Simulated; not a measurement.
# Bi2Cl4Cu2S2, PBE +U: a self-consistent calculation at fixed positions

Program: an electronic-structure code (development build), plane waves with its own PAW datasets. The cell is strained, with displaced atoms. It was generated, and needn't be a real material.

## Input

Lengths are in Å, energies in eV and positions fractional. Keys for the starting density, mixing and convergence are left out.

```yaml
crystal:
  lattice:
    - [4.003409, 0.004355, 0.007216]
    - [1.99469, -6.425332, -0.014431]
    - [-0.015631, -0.024258, -8.59381]
  atoms:
    - { symbol: Bi, position: [0.245052, 0.419554, 0.753268] }
    - { symbol: Bi, position: [0.702475, 0.611944, 0.241944] }
    - { symbol: Cl, position: [0.373036, 0.292875, 0.445203] }
    - { symbol: Cl, position: [0.70697, 0.689346, 0.938637] }
    - { symbol: Cl, position: [0.611743, 0.715284, 0.536284] }
    - { symbol: Cl, position: [0.324476, 0.350286, 0.06297] }
    - { symbol: Cu, position: [0.995921, 0.999652, 0.505472], spin: 1.0 }
    - { symbol: Cu, position: [0.964222, 0.982592, 0.012713], spin: 1.0 }
    - { symbol: S, position: [0.88319, 0.137695, 0.743723] }
    - { symbol: S, position: [0.114397, 0.844977, 0.233434] }
kpoints:
  mp_grid: { grid: [5, 3, 2], shift: [0.0, 0.0, 0.5] }
magnetization:
  spin_polarized: true
scf:
  occupations: { method: cold, width: 0.0122 }
hamiltonian:
  pseudopotentials: { kind: paw }
  xc: pbe
  hubbard:
    sites: [{ species: Cu, l: d, u_eff: 1.27 }]
    projectors: all-electron-ortho-atomic
basis:
  ecutwfc: 420
```

## Result

- Free energy: -44169.9289 eV per cell, -4416.9929 eV per atom (its zero depends on the PAW datasets)
- Energy extrapolated to zero smearing: -44169.9289 eV per cell
- Valence electrons: 108
- k-points at the start of the run: 15
- Spin: collinear, with every site's spin moment under 0.01 μB

Electrons near each atom are the smooth valence density's integral over a sphere (radii in Å: Bi 1.40, Cl 1.28, Cu 1.40, S 1.32). The spheres may overlap, only waves up to 11 Å⁻¹ are summed, and the values aren't ionic charges.

| Atom | Electrons |
|---|---|
| Bi 1 | 12.59 |
| Bi 2 | 12.76 |
| Cl 3 | 6.19 |
| Cl 4 | 6.26 |
| Cl 5 | 6.22 |
| Cl 6 | 6.22 |
| Cu 7 | 18.31 |
| Cu 8 | 18.46 |
| S 9 | 5.34 |
| S 10 | 5.60 |

Long-wave Fourier components of the smooth valence density, as its integral over the cell times exp(-iG·r), in electrons:

| h k l | d, Å | Re | Im |
|---|---|---|---|
| 0 0 1 | 8.594 | 0.82 | -1.59 |
| 0 1 0 | 6.427 | 12.2 | 5.08 |
| 0 1 1 | 5.161 | 10.6 | 2.13 |
| 0 1 -1 | 5.133 | -16.6 | 3.95 |
| 0 0 2 | 4.297 | 19.5 | -4.66 |
| 1 0 0 | 3.825 | 24.4 | 3.53 |
| 1 1 0 | 3.820 | 19.2 | 6.73 |
| 0 1 2 | 3.581 | 37.8 | -2.33 |
| 0 1 -2 | 3.563 | 36.5 | 4.44 |
| 1 0 -1 | 3.501 | -6.12 | 0.68 |
| 1 1 -1 | 3.493 | 7.94 | 7.63 |
| 1 1 1 | 3.488 | -11.8 | 3.91 |
| 1 0 1 | 3.488 | 11.6 | 6.18 |
| 0 2 0 | 3.214 | 23.2 | 3.34 |

This state isn't known to be the ground state.
